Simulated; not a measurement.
# I4O2, a composed functional: a self-consistent calculation at fixed positions

Program: an electronic-structure code (development build), plane waves with its own PAW datasets. The cell is a known structure type with other elements put in, then strained and with its atoms displaced. It was generated, and needn't be a real material.

## Input

Lengths are in Å, energies in eV and positions fractional. Keys for the starting density, mixing and convergence are left out.

```yaml
crystal:
  lattice:
    - [4.151715, 0.00122, 0.000692]
    - [0.001088, 3.696585, 0.005069]
    - [0.001478, 0.012142, 8.84288]
  atoms:
    - { symbol: I, position: [0.999189, 0.470775, 0.120961] }
    - { symbol: I, position: [0.508421, 0.0215, 0.893647] }
    - { symbol: O, position: [0.99612, 0.993395, 0.980594] }
    - { symbol: O, position: [0.50975, 0.512671, 0.014241] }
    - { symbol: I, position: [0.992601, 0.024216, 0.334607] }
    - { symbol: I, position: [0.470269, 0.503824, 0.664733] }
kpoints:
  mp_grid: { grid: [4, 5, 2], shift: [0.0, 0.5, 0.0] }
magnetization:
  spin_polarized: false
scf:
  occupations: { method: fermi_dirac }
  lower_state_search: "off"
hamiltonian:
  pseudopotentials: { kind: paw }
  xc:
    exchange: { pbe: { weight: 1.0, kappa: 1.036, mu: 0.1831 } }
    correlation: pbe
basis:
  ecutwfc: 420
```

## Result

- Free energy: -31047.2759 eV per cell, -5174.5460 eV per atom (its zero depends on the PAW datasets)
- Energy extrapolated to zero smearing: -31047.2269 eV per cell
- Valence electrons: 80
- k-points at the start of the run: 22
- Spin: not polarised

Electrons near each atom are the smooth valence density's integral over a sphere (radii in Å: I 1.40, O 0.95). The spheres may overlap, only waves up to 11 Å⁻¹ are summed, and the values aren't ionic charges.

| Atom | Electrons |
|---|---|
| I 1 | 15.31 |
| I 2 | 15.28 |
| O 3 | 5.67 |
| O 4 | 5.70 |
| I 5 | 15.24 |
| I 6 | 15.18 |

Long-wave Fourier components of the smooth valence density, as its integral over the cell times exp(-iG·r), in electrons:

| h k l | d, Å | Re | Im |
|---|---|---|---|
| 0 0 1 | 8.843 | 19.1 | -0.92 |
| 0 0 2 | 4.421 | 1.16 | -0.15 |
| 1 0 0 | 4.152 | 0.20 | -0.61 |
| 1 0 1 | 3.759 | 1.31 | -32.8 |
| 1 0 -1 | 3.758 | -2.77 | 36.4 |
| 0 1 0 | 3.697 | -0.11 | -4.60 |
| 0 1 1 | 3.414 | -1.35 | -5.14 |
| 0 1 -1 | 3.407 | 2.94 | 2.53 |
| 1 0 2 | 3.027 | -4.57 | 0.80 |
| 1 0 -2 | 3.026 | 0.45 | 1.48 |
| 0 0 3 | 2.948 | 17.5 | 1.98 |
| 0 1 2 | 2.840 | 2.68 | 37.9 |
| 0 1 -2 | 2.832 | 0.64 | -36.4 |
| 1 1 0 | 2.762 | 8.56 | 0.20 |

This state isn't known to be the ground state.
